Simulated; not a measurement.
# UO2F2, ωPBEh: a self-consistent calculation at fixed positions

Program: an electronic-structure code (development build), plane waves with its own PAW datasets. The cell matches entry 9009152 of the Crystallography Open Database, at 1.000 times its volume per atom.

## Input

Lengths are in Å, energies in eV and positions fractional. Keys for the starting density, mixing and convergence are left out.

```yaml
crystal:
  lattice:
    - [2.103, 1.21417, 5.23067]
    - [-2.103, 1.21417, 5.23067]
    - [0.0, -2.42834, 5.23067]
  atoms:
    - { symbol: U, position: [0.0, 0.0, 0.0] }
    - { symbol: O, position: [0.122, 0.122, 0.122] }
    - { symbol: O, position: [0.878, 0.878, 0.878] }
    - { symbol: F, position: [0.294, 0.294, 0.294] }
    - { symbol: F, position: [0.706, 0.706, 0.706] }
kpoints:
  mp_grid: { grid: [3, 3, 3], shift: [0, 0, 0] }
magnetization:
  spin_polarized: false
scf:
  occupations: { method: fermi_dirac }
hamiltonian:
  pseudopotentials: { kind: paw }
  xc: wpbeh
basis:
  ecutwfc: 420
```

## Result

The hybrid ran on the mesh above. Its free energy and density were then corrected to a 5×5×5 mesh, by adding the change that a PBE run showed between the two meshes.

- Free energy: -16831.4450 eV per cell, -3366.2890 eV per atom (its zero depends on the PAW datasets)
- Valence electrons: 40
- k-points at the start of the run: 6
- Spin: not polarised

Electrons near each atom are the smooth valence density's integral over a sphere (radii in Å: U 1.40, O 0.95, F 0.96). The spheres may overlap, only waves up to 11 Å⁻¹ are summed, and the values aren't ionic charges.

| Atom | Electrons |
|---|---|
| U 1 | 11.19 |
| O 2 | 5.63 |
| O 3 | 5.63 |
| F 4 | 6.73 |
| F 5 | 6.73 |

Long-wave Fourier components of the smooth valence density, as the integral over the cell of the density times exp(-iG·r), in electrons:

| h k l | d, Å | Re | Im |
|---|---|---|---|
| 1 1 1 | 5.231 | 11.6 | 0.00 |
| 1 0 0 | 3.548 | 10.6 | 0.00 |
| 0 0 1 | 3.548 | 10.6 | 0.00 |
| 0 1 0 | 3.548 | 10.6 | 0.00 |
| 1 0 1 | 3.304 | -3.24 | 0.00 |
| 0 1 1 | 3.304 | -3.24 | 0.00 |
| 1 1 0 | 3.304 | -3.24 | 0.00 |
| 2 1 1 | 2.669 | 0.75 | 0.00 |
| 1 1 2 | 2.669 | 0.75 | 0.00 |
| 1 2 1 | 2.669 | 0.75 | 0.00 |
| 2 2 2 | 2.615 | 3.78 | 0.00 |
| 2 1 2 | 2.378 | -11.9 | 0.00 |
| 1 2 2 | 2.378 | -11.9 | 0.00 |
| 2 2 1 | 2.378 | -11.9 | 0.00 |

This state isn't known to be the ground state.
